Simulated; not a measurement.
# C4O4, HSE06: a self-consistent calculation at fixed positions

Program: an electronic-structure code (development build), plane waves with its own PAW datasets. The cell is strained, with displaced atoms. It was generated, and needn't be a real material.

## Input

Lengths are in Å, energies in eV and positions fractional. Keys for the starting density, mixing and convergence are left out.

```yaml
crystal:
  lattice:
    - [5.8425206, -0.15534012, -0.0066028]
    - [-0.15534012, 5.86385713, 0.10941196]
    - [-0.0066028, 0.10941196, 5.76549359]
  atoms:
    - { symbol: C, position: [0.95329646, 0.96097475, 0.95131692] }
    - { symbol: C, position: [0.54099954, 0.01796036, 0.46730148] }
    - { symbol: C, position: [0.44811774, 0.52680187, 0.04018016] }
    - { symbol: C, position: [0.04748767, 0.4637141, 0.54544223] }
    - { symbol: O, position: [0.05346705, 0.04733277, 0.06621981] }
    - { symbol: O, position: [0.44204405, 0.93143384, 0.55841172] }
    - { symbol: O, position: [0.56080617, 0.4382128, 0.93941172] }
    - { symbol: O, position: [0.94936241, 0.56646338, 0.42449051] }
kpoints:
  mp_grid: { grid: [2, 2, 2], shift: [0, 0, 0] }
magnetization:
  spin_polarized: false
scf:
  occupations: { method: fermi_dirac }
hamiltonian:
  pseudopotentials: { kind: paw }
  xc: hse06
basis:
  ecutwfc: 420
```

## Result

The hybrid ran on the mesh above. Its free energy and density were then corrected to a 3×3×3 mesh, by adding the change that a PBE run showed between the two meshes.

- Free energy: -3258.7914 eV per cell, -407.3489 eV per atom (its zero depends on the PAW datasets)
- Valence electrons: 40
- k-points at the start of the run: 8
- Spin: not polarised

Electrons near each atom are the smooth valence density's integral over a sphere (radii in Å: C 1.06, O 0.95). The spheres may overlap, only waves up to 11 Å⁻¹ are summed, and the values aren't ionic charges.

| Atom | Electrons |
|---|---|
| C 1 | 5.45 |
| C 2 | 6.17 |
| C 3 | 5.22 |
| C 4 | 4.99 |
| O 5 | 6.26 |
| O 6 | 6.53 |
| O 7 | 6.18 |
| O 8 | 6.10 |

Long-wave Fourier components of the smooth valence density, as its integral over the cell times exp(-iG·r), in electrons:

| h k l | d, Å | Re | Im |
|---|---|---|---|
| 0 1 0 | 5.854 | 0.20 | 1.05 |
| 1 0 0 | 5.836 | 0.17 | -0.17 |
| 0 0 1 | 5.762 | 0.03 | -0.31 |
| 1 -1 0 | 4.247 | -0.09 | -3.24 |
| 0 1 1 | 4.186 | -0.09 | -4.47 |
| 1 0 -1 | 4.102 | 0.39 | 4.96 |
| 1 0 1 | 4.099 | 0.19 | -4.09 |
| 0 1 -1 | 4.032 | -0.68 | -4.88 |
| 1 1 0 | 4.028 | 0.31 | -2.63 |
| 1 -1 -1 | 3.465 | 24.3 | -0.52 |
| 1 -1 1 | 3.374 | 23.1 | -1.41 |
| 1 1 1 | 3.341 | 23.8 | 1.55 |
| 1 1 -1 | 3.263 | 23.1 | -0.19 |
| 0 2 0 | 2.927 | 20.1 | 1.42 |

This state isn't known to be the ground state.
